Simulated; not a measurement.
# S4Cs2Fe2, PBEsol +U: a self-consistent calculation at fixed positions

Program: an electronic-structure code (development build), plane waves with its own PAW datasets. The cell is strained, with displaced atoms. It was generated, and needn't be a real material.

## Input

Lengths are in Å, energies in eV and positions fractional. Keys for the starting density, mixing and convergence are left out.

```yaml
crystal:
  lattice:
    - [0.000703, -0.003377, 5.468795]
    - [7.18754, 0.004212, 0.000925]
    - [3.596939, 6.038508, -2.737648]
  atoms:
    - { symbol: S, position: [0.003447, 0.25798, 0.990198] }
    - { symbol: S, position: [0.03011, 0.743596, 0.01337] }
    - { symbol: Cs, position: [0.268103, 0.699428, 0.664872] }
    - { symbol: Cs, position: [0.614356, 0.347746, 0.302652] }
    - { symbol: Fe, position: [0.222364, 0.090478, 0.948378], spin: -0.99 }
    - { symbol: Fe, position: [0.72434, 0.007384, 0.020621], spin: 0.99 }
    - { symbol: S, position: [0.689028, 0.840655, 0.285016] }
    - { symbol: S, position: [0.341782, 0.183258, 0.667532] }
kpoints:
  mp_grid: { grid: [4, 3, 3], shift: [0.0, 0.5, 0.5] }
magnetization:
  spin_polarized: true
scf:
  occupations: { method: gaussian, width: 0.0482 }
  lower_state_search: "off"
hamiltonian:
  pseudopotentials: { kind: paw }
  xc: pbesol
  hubbard:
    projectors: all-electron-ortho-atomic
    sites: [{ species: Fe, l: d, u_eff: 1.72 }]
    double_counting: amf
basis:
  ecutwfc: 420
```

## Result

- Free energy: -23612.8198 eV per cell, -2951.6025 eV per atom (its zero depends on the PAW datasets)
- Valence electrons: 74
- Spin: collinear
- Total spin moment of the cell: about 0.0 μB

Electrons near each atom are the smooth valence density's integral over a sphere (radii in Å: S 1.32, Cs 1.40, Fe 1.40). The spheres may overlap, only waves up to 11 Å⁻¹ are summed, and the values aren't ionic charges. The spin moments are the program's own, from other spheres that don't overlap.

| Atom | Electrons | Spin moment, μB |
|---|---|---|
| S 1 | 5.67 | -0.06 |
| S 2 | 5.11 | 0.00 |
| Cs 3 | 6.69 | 0.01 |
| Cs 4 | 6.68 | 0.00 |
| Fe 5 | 15.98 | -2.49 |
| Fe 6 | 16.09 | 2.41 |
| S 7 | 5.73 | 0.09 |
| S 8 | 5.29 | -0.03 |

Long-wave Fourier components of the smooth valence density, as its integral over the cell times exp(-iG·r), in electrons:

| h k l | d, Å | Re | Im |
|---|---|---|---|
| 0 1 1 | 6.179 | 26.9 | -5.07 |
| 0 1 0 | 6.172 | 25.1 | -7.89 |
| 0 0 1 | 6.035 | 28.9 | 1.56 |
| 1 0 -1 | 4.984 | -9.62 | -1.64 |
| 1 0 0 | 4.979 | 0.01 | -2.52 |
| 1 1 0 | 4.353 | -4.49 | 4.65 |
| 1 -1 -1 | 4.352 | 1.79 | 5.73 |
| 0 2 1 | 3.594 | 28.0 | -13.2 |
| 1 -1 -2 | 3.533 | -5.22 | -2.14 |
| 1 1 -1 | 3.531 | -12.7 | 1.56 |
| 1 1 1 | 3.530 | -0.51 | -1.20 |
| 1 -1 0 | 3.527 | 4.69 | 0.71 |
| 0 1 2 | 3.512 | 26.1 | -3.74 |
| 0 1 -1 | 3.509 | 20.3 | -8.98 |

This state isn't known to be the ground state.
